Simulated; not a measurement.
# Mn6C4Ni2, PBE +U: a self-consistent calculation at fixed positions

Program: an electronic-structure code (development build), plane waves with its own PAW datasets. The cell is a known structure type with other elements put in, at an estimated volume. It was generated, and needn't be a real material.

## Input

Lengths are in Å, energies in eV and positions fractional. Keys for the starting density, mixing and convergence are left out.

```yaml
crystal:
  lattice:
    - [1.504036, 2.605066, 0.0]
    - [-1.504036, 2.605066, 0.0]
    - [0.0, 0.0, 18.340225]
  atoms:
    - { symbol: Mn, position: [0.0, 0.0, 0.0], spin: 4.5 }
    - { symbol: Mn, position: [0.0, 0.0, 0.5], spin: 4.5 }
    - { symbol: C, position: [0.3333, 0.3334, 0.5701] }
    - { symbol: C, position: [0.6666, 0.6667, 0.0701] }
    - { symbol: C, position: [0.3333, 0.3334, 0.9299] }
    - { symbol: C, position: [0.6667, 0.6667, 0.4299] }
    - { symbol: Mn, position: [0.3333, 0.3334, 0.129], spin: -4.5 }
    - { symbol: Mn, position: [0.6666, 0.6667, 0.629], spin: -4.5 }
    - { symbol: Mn, position: [0.3333, 0.3334, 0.371], spin: -4.5 }
    - { symbol: Mn, position: [0.6667, 0.6667, 0.871], spin: -4.5 }
    - { symbol: Ni, position: [0.0, 0.0, 0.25], spin: 2.0 }
    - { symbol: Ni, position: [0.0, 0.0, 0.75], spin: 2.0 }
kpoints:
  mp_grid: { grid: [7, 7, 1], shift: [0.0, 0.0, 0.5] }
magnetization:
  spin_polarized: true
scf:
  occupations: { method: fermi_dirac }
hamiltonian:
  pseudopotentials: { kind: paw }
  xc: pbe
  hubbard:
    sites:
      - { species: Mn, l: d, u_eff: 1.4 }
      - { species: Ni, l: d, u_eff: 2.66 }
    projectors: all-electron-ortho-atomic
basis:
  ecutwfc: 420
```

## Result

- Free energy: -36064.4313 eV per cell, -3005.3693 eV per atom (its zero depends on the PAW datasets)
- Energy extrapolated to zero smearing: -36064.3489 eV per cell
- Valence electrons: 142
- k-points at the start of the run: 25 (the crystal's symmetry wasn't imposed)
- Spin: collinear
- Total spin moment of the cell: about -18.5 μB

Electrons near each atom are the smooth valence density's integral over a sphere (radii in Å: Mn 1.40, C 1.06, Ni 1.38). The spheres may overlap, only waves up to 11 Å⁻¹ are summed, and the values aren't ionic charges. The spin moments are the program's own, from other spheres that don't overlap.

| Atom | Electrons | Spin moment, μB |
|---|---|---|
| Mn 1 | 14.84 | -2.80 |
| Mn 2 | 14.84 | -2.80 |
| C 3 | 3.84 | 0.30 |
| C 4 | 3.84 | 0.30 |
| C 5 | 3.84 | 0.30 |
| C 6 | 3.84 | 0.30 |
| Mn 7 | 14.64 | -2.79 |
| Mn 8 | 14.64 | -2.79 |
| Mn 9 | 14.64 | -2.79 |
| Mn 10 | 14.64 | -2.79 |
| Ni 11 | 17.19 | -0.79 |
| Ni 12 | 17.19 | -0.79 |

Long-wave Fourier components of the smooth valence density, as its integral over the cell times exp(-iG·r), in electrons:

| h k l | d, Å | Re | Im |
|---|---|---|---|
| 0 0 2 | 9.170 | 0.50 | 0.00 |
| 0 0 4 | 4.585 | 4.34 | 0.00 |
| 0 0 6 | 3.057 | -8.83 | 0.00 |
| 0 1 0 | 2.605 | 21.3 | 0.01 |
| 1 0 0 | 2.605 | 21.3 | 0.00 |
| 1 1 0 | 2.605 | 21.3 | 0.00 |
| 0 1 1 | 2.579 | -20.5 | 0.01 |
| 0 1 -1 | 2.579 | 20.5 | -0.01 |
| 1 0 1 | 2.579 | -20.5 | 0.00 |
| 1 0 -1 | 2.579 | 20.5 | 0.00 |
| 1 1 1 | 2.579 | 20.5 | 0.00 |
| 1 1 -1 | 2.579 | -20.5 | 0.00 |
| 0 1 2 | 2.506 | -7.83 | 0.00 |
| 0 1 -2 | 2.506 | -7.83 | 0.00 |

This state isn't known to be the ground state.
